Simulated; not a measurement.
# LaHg2, PBEsol with spin-orbit coupling: a self-consistent calculation at fixed positions

Program: an electronic-structure code (development build), plane waves with its own PAW datasets. The cell is a known structure type with other elements put in, at an estimated volume. It was generated, and needn't be a real material.

## Input

Lengths are in Å, energies in eV and positions fractional. Keys for the starting density, mixing and convergence are left out.

```yaml
crystal:
  lattice:
    - [4.946566, 0.0, 0.0]
    - [0.0, 4.946566, 0.0]
    - [0.0, 0.0, 3.258581]
  atoms:
    - { symbol: La, position: [0.0, 0.0, 0.0] }
    - { symbol: Hg, position: [0.0, 0.5, 0.5] }
    - { symbol: Hg, position: [0.5, 0.0, 0.5] }
kpoints:
  mp_grid: { grid: [4, 4, 6], shift: [0.0, 0.0, 0.0] }
magnetization:
  noncollinear: true
  spin_orbit: true
scf:
  occupations: { method: cold, width: 0.0546 }
hamiltonian:
  pseudopotentials: { kind: paw_fr }
  xc: pbesol
basis:
  ecutwfc: 420
```

## Result

- Free energy: -33582.1191 eV per cell, -11194.0397 eV per atom (its zero depends on the PAW datasets)
- Energy extrapolated to zero smearing: -33582.1194 eV per cell
- Valence electrons: 51
- k-points at the start of the run: 24
- Spin: spinor wavefunctions, with every site's spin moment under 0.01 μB

Electrons near each atom are the smooth valence density's integral over a sphere (radii in Å: La 1.40, Hg 1.40). The spheres may overlap, only waves up to 11 Å⁻¹ are summed, and the values aren't ionic charges.

| Atom | Electrons |
|---|---|
| La 1 | 8.51 |
| Hg 2 | 18.74 |
| Hg 3 | 18.74 |

Long-wave Fourier components of the smooth valence density, as its integral over the cell times exp(-iG·r), in electrons:

| h k l | d, Å | Re | Im |
|---|---|---|---|
| 0 1 0 | 4.947 | 7.29 | 0.00 |
| 1 0 0 | 4.947 | 7.29 | 0.00 |
| 1 1 0 | 3.498 | -22.8 | 0.00 |
| 1 -1 0 | 3.498 | -22.8 | 0.00 |
| 0 0 1 | 3.259 | -22.2 | 0.00 |
| 0 1 1 | 2.721 | 3.25 | 0.00 |
| 0 1 -1 | 2.721 | 3.25 | 0.00 |
| 1 0 1 | 2.721 | 3.25 | 0.00 |
| 1 0 -1 | 2.721 | 3.25 | 0.00 |
| 0 2 0 | 2.473 | 23.4 | 0.00 |
| 2 0 0 | 2.473 | 23.4 | 0.00 |
| 1 1 1 | 2.384 | 22.1 | 0.00 |
| 1 1 -1 | 2.384 | 22.1 | 0.00 |
| 1 -1 1 | 2.384 | 22.1 | 0.00 |

This state isn't known to be the ground state.
